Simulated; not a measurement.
# As8H6K2, r2SCAN: a self-consistent calculation at fixed positions

Program: an electronic-structure code (development build), plane waves with its own PAW datasets. The cell is a known structure type with other elements put in, at an estimated volume. It was generated, and needn't be a real material.

## Input

Lengths are in Å, energies in eV and positions fractional. Keys for the starting density, mixing and convergence are left out.

```yaml
crystal:
  lattice:
    - [4.170672, 2.40794, 4.405914]
    - [-4.170672, 2.40794, 4.405914]
    - [0.0, -4.815879, 4.405914]
  atoms:
    - { symbol: As, position: [0.57195, 0.92805, 0.25] }
    - { symbol: As, position: [0.25, 0.57195, 0.92805] }
    - { symbol: As, position: [0.92805, 0.25, 0.57195] }
    - { symbol: As, position: [0.42805, 0.07195, 0.75] }
    - { symbol: As, position: [0.75, 0.42805, 0.07195] }
    - { symbol: As, position: [0.07195, 0.75, 0.42805] }
    - { symbol: H, position: [0.453956, 0.046044, 0.25] }
    - { symbol: H, position: [0.25, 0.453956, 0.046044] }
    - { symbol: H, position: [0.046044, 0.25, 0.453956] }
    - { symbol: H, position: [0.546044, 0.953956, 0.75] }
    - { symbol: H, position: [0.75, 0.546044, 0.953956] }
    - { symbol: H, position: [0.953956, 0.75, 0.546044] }
    - { symbol: As, position: [0.25, 0.25, 0.25] }
    - { symbol: As, position: [0.75, 0.75, 0.75] }
    - { symbol: K, position: [0.0, 0.0, 0.0] }
    - { symbol: K, position: [0.5, 0.5, 0.5] }
kpoints:
  mp_grid: { grid: [3, 3, 3], shift: [0.0, 0.0, 0.0] }
magnetization:
  spin_polarized: false
scf:
  occupations: { method: gaussian, width: 0.0872 }
  lower_state_search: "off"
hamiltonian:
  pseudopotentials: { kind: paw }
  xc: r2scan
basis:
  ecutwfc: 500
```

## Result

- Free energy: -42043.4319 eV per cell, -2627.7145 eV per atom (its zero depends on the PAW datasets)
- Energy extrapolated to zero smearing: -42043.4133 eV per cell
- Valence electrons: 144
- k-points at the start of the run: 6
- Spin: not polarised

Electrons near each atom are the smooth valence density's integral over a sphere (radii in Å: As 1.40, H 0.66, K 1.40). The spheres may overlap, only waves up to 11 Å⁻¹ are summed, and the values aren't ionic charges.

| Atom | Electrons |
|---|---|
| As 1 | 14.56 |
| As 2 | 14.56 |
| As 3 | 14.56 |
| As 4 | 14.56 |
| As 5 | 14.56 |
| As 6 | 14.56 |
| H 7 | 1.79 |
| H 8 | 1.79 |
| H 9 | 1.79 |
| H 10 | 1.79 |
| H 11 | 1.79 |
| H 12 | 1.79 |
| As 13 | 14.03 |
| As 14 | 14.03 |
| K 15 | 7.97 |
| K 16 | 7.97 |

Long-wave Fourier components of the smooth valence density, as its integral over the cell times exp(-iG·r), in electrons:

| h k l | d, Å | Re | Im |
|---|---|---|---|
| 0 1 1 | 4.876 | -16.9 | 0.00 |
| 1 0 1 | 4.876 | -16.9 | 0.00 |
| 1 1 0 | 4.876 | -16.9 | 0.00 |
| 0 1 -1 | 4.171 | 0.34 | 0.00 |
| 1 0 -1 | 4.171 | 0.34 | 0.00 |
| 1 -1 0 | 4.171 | 0.34 | 0.00 |
| 2 0 0 | 3.170 | -4.23 | 0.00 |
| 0 0 2 | 3.170 | -4.23 | 0.00 |
| 0 2 0 | 3.170 | -4.23 | 0.00 |
| 2 0 1 | 3.029 | -54.2 | 0.00 |
| 2 1 0 | 3.029 | 54.2 | 0.00 |
| 0 1 2 | 3.029 | -54.2 | 0.00 |
| 0 2 1 | 3.029 | 54.2 | 0.00 |
| 1 0 2 | 3.029 | 54.2 | 0.00 |

This state isn't known to be the ground state.
